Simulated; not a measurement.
# KYbSe2, PBE: a self-consistent calculation at fixed positions

Program: an electronic-structure code (development build), plane waves with its own PAW datasets. The cell is a known structure type with other elements put in, then strained and with its atoms displaced. It was generated, and needn't be a real material.

## Input

Lengths are in Å, energies in eV and positions fractional. Keys for the starting density, mixing and convergence are left out.

```yaml
crystal:
  lattice:
    - [3.996427, 0.019423, 0.001007]
    - [-1.981393, 3.426714, -0.024635]
    - [-0.009365, -2.342084, 7.416507]
  atoms:
    - { symbol: K, position: [0.033842, 0.067742, 0.026266] }
    - { symbol: Yb, position: [0.494491, 0.030578, 0.516166] }
    - { symbol: Se, position: [0.199733, 0.487345, 0.725031] }
    - { symbol: Se, position: [0.746266, 0.546124, 0.294628] }
kpoints:
  mp_grid: { grid: [5, 6, 3], shift: [0.5, 0.0, 0.0] }
magnetization:
  spin_polarized: false
scf:
  occupations: { method: fermi_dirac }
  lower_state_search: "off"
hamiltonian:
  pseudopotentials: { kind: paw }
  xc: pbe
basis:
  ecutwfc: 420
```

## Result

- Free energy: -26276.6633 eV per cell, -6569.1658 eV per atom (its zero depends on the PAW datasets)
- Energy extrapolated to zero smearing: -26276.5676 eV per cell
- Valence electrons: 65
- k-points at the start of the run: 46
- Spin: not polarised

Electrons near each atom are the smooth valence density's integral over a sphere (radii in Å: K 1.40, Yb 1.40, Se 1.40). The spheres may overlap, only waves up to 11 Å⁻¹ are summed, and the values aren't ionic charges.

| Atom | Electrons |
|---|---|
| K 1 | 7.93 |
| Yb 2 | 22.06 |
| Se 3 | 15.14 |
| Se 4 | 15.13 |

Long-wave Fourier components of the smooth valence density, as the integral over the cell of the density times exp(-iG·r), in electrons:

| h k l | d, Å | Re | Im |
|---|---|---|---|
| 0 0 1 | 7.400 | -20.7 | 1.34 |
| 0 0 2 | 3.700 | 1.26 | -2.85 |
| 1 0 0 | 3.424 | -8.62 | -1.21 |
| 0 1 -1 | 3.403 | -11.2 | 0.10 |
| 1 -1 0 | 3.396 | -10.7 | -2.50 |
| 1 0 -1 | 3.317 | 0.03 | -3.25 |
| 1 -1 1 | 3.293 | 0.28 | -2.42 |
| 0 1 0 | 3.269 | -0.75 | -3.16 |
| 0 1 -2 | 2.940 | 42.0 | 0.08 |
| 1 0 1 | 2.933 | 40.7 | -0.72 |
| 1 -1 -1 | 2.914 | 39.4 | 13.9 |
| 1 0 -2 | 2.742 | -4.79 | -1.39 |
| 1 -1 2 | 2.729 | -2.99 | 0.31 |
| 0 1 1 | 2.699 | -3.01 | 0.58 |

This state isn't known to be the ground state.
